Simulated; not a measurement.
# SnCl4, PBE: a self-consistent calculation at fixed positions

Program: an electronic-structure code (development build), plane waves with its own PAW datasets. The cell is a known structure type with other elements put in, at an estimated volume. It was generated, and needn't be a real material.

## Input

Lengths are in Å, energies in eV and positions fractional. Keys for the starting density, mixing and convergence are left out.

```yaml
crystal:
  lattice:
    - [5.395495, 0.0, 0.0]
    - [0.0, 5.395495, 0.0]
    - [0.0, 0.0, 5.395495]
  atoms:
    - { symbol: Sn, position: [0.0, 0.0, 0.0] }
    - { symbol: Cl, position: [0.25, 0.25, 0.25] }
    - { symbol: Cl, position: [0.75, 0.75, 0.25] }
    - { symbol: Cl, position: [0.25, 0.75, 0.75] }
    - { symbol: Cl, position: [0.75, 0.25, 0.75] }
kpoints:
  mp_grid: { grid: [4, 4, 4], shift: [0.0, 0.0, 0.0] }
magnetization:
  spin_polarized: false
scf:
  occupations: { method: fermi_dirac }
  lower_state_search: "off"
hamiltonian:
  pseudopotentials: { kind: paw }
  xc: pbe
basis:
  ecutwfc: 420
```

## Result

- Free energy: -10346.7355 eV per cell, -2069.3471 eV per atom (its zero depends on the PAW datasets)
- Energy extrapolated to zero smearing: -10346.7355 eV per cell
- Valence electrons: 42
- k-points at the start of the run: 10
- Spin: not polarised

Electrons near each atom are the smooth valence density's integral over a sphere (radii in Å: Sn 1.40, Cl 1.28). The spheres may overlap, only waves up to 11 Å⁻¹ are summed, and the values aren't ionic charges.

| Atom | Electrons |
|---|---|
| Sn 1 | 12.32 |
| Cl 2 | 6.19 |
| Cl 3 | 6.19 |
| Cl 4 | 6.19 |
| Cl 5 | 6.19 |

Long-wave Fourier components of the smooth valence density, as the integral over the cell of the density times exp(-iG·r), in electrons:

| h k l | d, Å | Re | Im |
|---|---|---|---|
| 0 0 1 | 5.396 | 11.3 | 0.00 |
| 0 1 0 | 5.396 | 11.3 | 0.00 |
| 1 0 0 | 5.396 | 11.3 | 0.00 |
| 0 1 1 | 3.815 | 9.33 | 0.00 |
| 0 1 -1 | 3.815 | 9.33 | 0.00 |
| 1 0 1 | 3.815 | 9.33 | 0.00 |
| 1 0 -1 | 3.815 | 9.33 | 0.00 |
| 1 1 0 | 3.815 | 9.33 | 0.00 |
| 1 -1 0 | 3.815 | 9.33 | 0.00 |
| 1 1 1 | 3.115 | 8.34 | 14.8 |
| 1 1 -1 | 3.115 | 8.34 | -14.8 |
| 1 -1 1 | 3.115 | 8.34 | -14.8 |
| 1 -1 -1 | 3.115 | 8.34 | 14.8 |
| 0 0 2 | 2.698 | -4.35 | 0.00 |

This state isn't known to be the ground state.
